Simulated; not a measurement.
# SeIn, PBE: a self-consistent calculation at fixed positions

Program: an electronic-structure code (development build), plane waves with its own PAW datasets. The cell is a known structure type with other elements put in, then strained and with its atoms displaced. It was generated, and needn't be a real material.

## Input

Lengths are in Å, energies in eV and positions fractional. Keys for the starting density, mixing and convergence are left out.

```yaml
crystal:
  lattice:
    - [3.666954, -0.104976, 0.195006]
    - [-0.104976, 3.838461, 0.080425]
    - [0.195006, 0.080425, 3.801957]
  atoms:
    - { symbol: Se, position: [0.482488, 0.531364, 0.491028] }
    - { symbol: In, position: [0.99049, 0.99453, 0.030726] }
kpoints:
  mp_grid: { grid: [5, 5, 5], shift: [0.0, 0.0, 0.0] }
magnetization:
  spin_polarized: false
scf:
  occupations: { method: tetrahedron }
  lower_state_search: "off"
hamiltonian:
  pseudopotentials: { kind: paw }
  xc: pbe
basis:
  ecutwfc: 420
```

## Result

- Free energy: -11067.2177 eV per cell, -5533.6088 eV per atom (its zero depends on the PAW datasets)
- Valence electrons: 29
- k-points at the start of the run: 63
- Spin: not polarised

Electrons near each atom are the smooth valence density's integral over a sphere (radii in Å: Se 1.40, In 1.40). The spheres may overlap, only waves up to 11 Å⁻¹ are summed, and the values aren't ionic charges.

| Atom | Electrons |
|---|---|
| Se 1 | 14.84 |
| In 2 | 11.20 |

Long-wave Fourier components of the smooth valence density, as its integral over the cell times exp(-iG·r), in electrons:

| h k l | d, Å | Re | Im |
|---|---|---|---|
| 0 1 0 | 3.831 | -3.26 | 2.76 |
| 0 0 1 | 3.783 | -3.64 | -2.41 |
| 1 0 0 | 3.647 | -3.42 | -0.82 |
| 1 0 1 | 2.777 | 17.1 | 0.77 |
| 0 1 1 | 2.757 | 17.0 | -2.54 |
| 1 -1 0 | 2.724 | 16.5 | 3.24 |
| 0 1 -1 | 2.631 | 16.0 | -1.00 |
| 1 1 0 | 2.567 | 16.1 | -0.25 |
| 1 0 -1 | 2.497 | 15.6 | 2.07 |
| 1 -1 1 | 2.260 | -2.53 | -4.01 |
| 1 1 1 | 2.237 | -3.03 | -0.28 |
| 1 -1 -1 | 2.164 | -2.87 | -0.91 |
| 1 1 -1 | 2.027 | -3.13 | 2.49 |
| 0 2 0 | 1.915 | 11.3 | -2.53 |

This state isn't known to be the ground state.
